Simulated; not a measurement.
# Ba2Sb2Li2, PBE: a self-consistent calculation at fixed positions

Program: an electronic-structure code (development build), plane waves with its own PAW datasets. The cell is strained, with displaced atoms. It was generated, and needn't be a real material.

## Input

Lengths are in Å, energies in eV and positions fractional. Keys for the starting density, mixing and convergence are left out.

```yaml
crystal:
  lattice:
    - [4.801497, -0.013793, -0.015986]
    - [-2.412693, 4.152632, 0.041798]
    - [-0.029419, 0.071835, 8.738265]
  atoms:
    - { symbol: Ba, position: [0.987055, 0.983037, 0.998145] }
    - { symbol: Ba, position: [0.026882, 0.013012, 0.468132] }
    - { symbol: Sb, position: [0.599079, 0.286558, 0.284562] }
    - { symbol: Sb, position: [0.339467, 0.695985, 0.735964] }
    - { symbol: Li, position: [0.328725, 0.656984, 0.271213] }
    - { symbol: Li, position: [0.694581, 0.29339, 0.749918] }
kpoints:
  mp_grid: { grid: [4, 4, 2], shift: [0.5, 0.5, 0.0] }
magnetization:
  spin_polarized: false
scf:
  occupations: { method: fermi_dirac }
  lower_state_search: "off"
hamiltonian:
  pseudopotentials: { kind: paw }
  xc: pbe
basis:
  ecutwfc: 420
```

## Result

- Free energy: -25281.8158 eV per cell, -4213.6360 eV per atom (its zero depends on the PAW datasets)
- Energy extrapolated to zero smearing: -25281.8148 eV per cell
- Valence electrons: 56
- k-points at the start of the run: 16
- Spin: not polarised

Electrons near each atom are the smooth valence density's integral over a sphere (radii in Å: Ba 1.40, Sb 1.40, Li 1.40). The spheres may overlap, only waves up to 11 Å⁻¹ are summed, and the values aren't ionic charges.

| Atom | Electrons |
|---|---|
| Ba 1 | 7.36 |
| Ba 2 | 7.48 |
| Sb 3 | 13.34 |
| Sb 4 | 13.23 |
| Li 5 | 2.79 |
| Li 6 | 2.79 |

Long-wave Fourier components of the smooth valence density, as the integral over the cell of the density times exp(-iG·r), in electrons:

| h k l | d, Å | Re | Im |
|---|---|---|---|
| 0 0 1 | 8.737 | -4.51 | -1.26 |
| 0 0 2 | 4.369 | -15.3 | 5.80 |
| 1 -1 0 | 4.165 | -3.25 | -1.55 |
| 0 1 0 | 4.145 | 2.72 | -0.51 |
| 1 0 0 | 4.145 | -6.16 | -3.31 |
| 1 -1 -1 | 3.780 | 16.6 | 5.67 |
| 0 1 1 | 3.769 | -15.5 | 0.56 |
| 1 0 1 | 3.748 | 13.6 | 3.01 |
| 1 0 -1 | 3.741 | -8.36 | -1.32 |
| 1 -1 1 | 3.740 | -13.2 | -2.74 |
| 0 1 -1 | 3.722 | 17.4 | 3.46 |
| 1 -1 -2 | 3.036 | 13.3 | -0.97 |
| 0 1 2 | 3.032 | 17.8 | 0.89 |
| 1 0 2 | 3.010 | 16.5 | 1.21 |

This state isn't known to be the ground state.
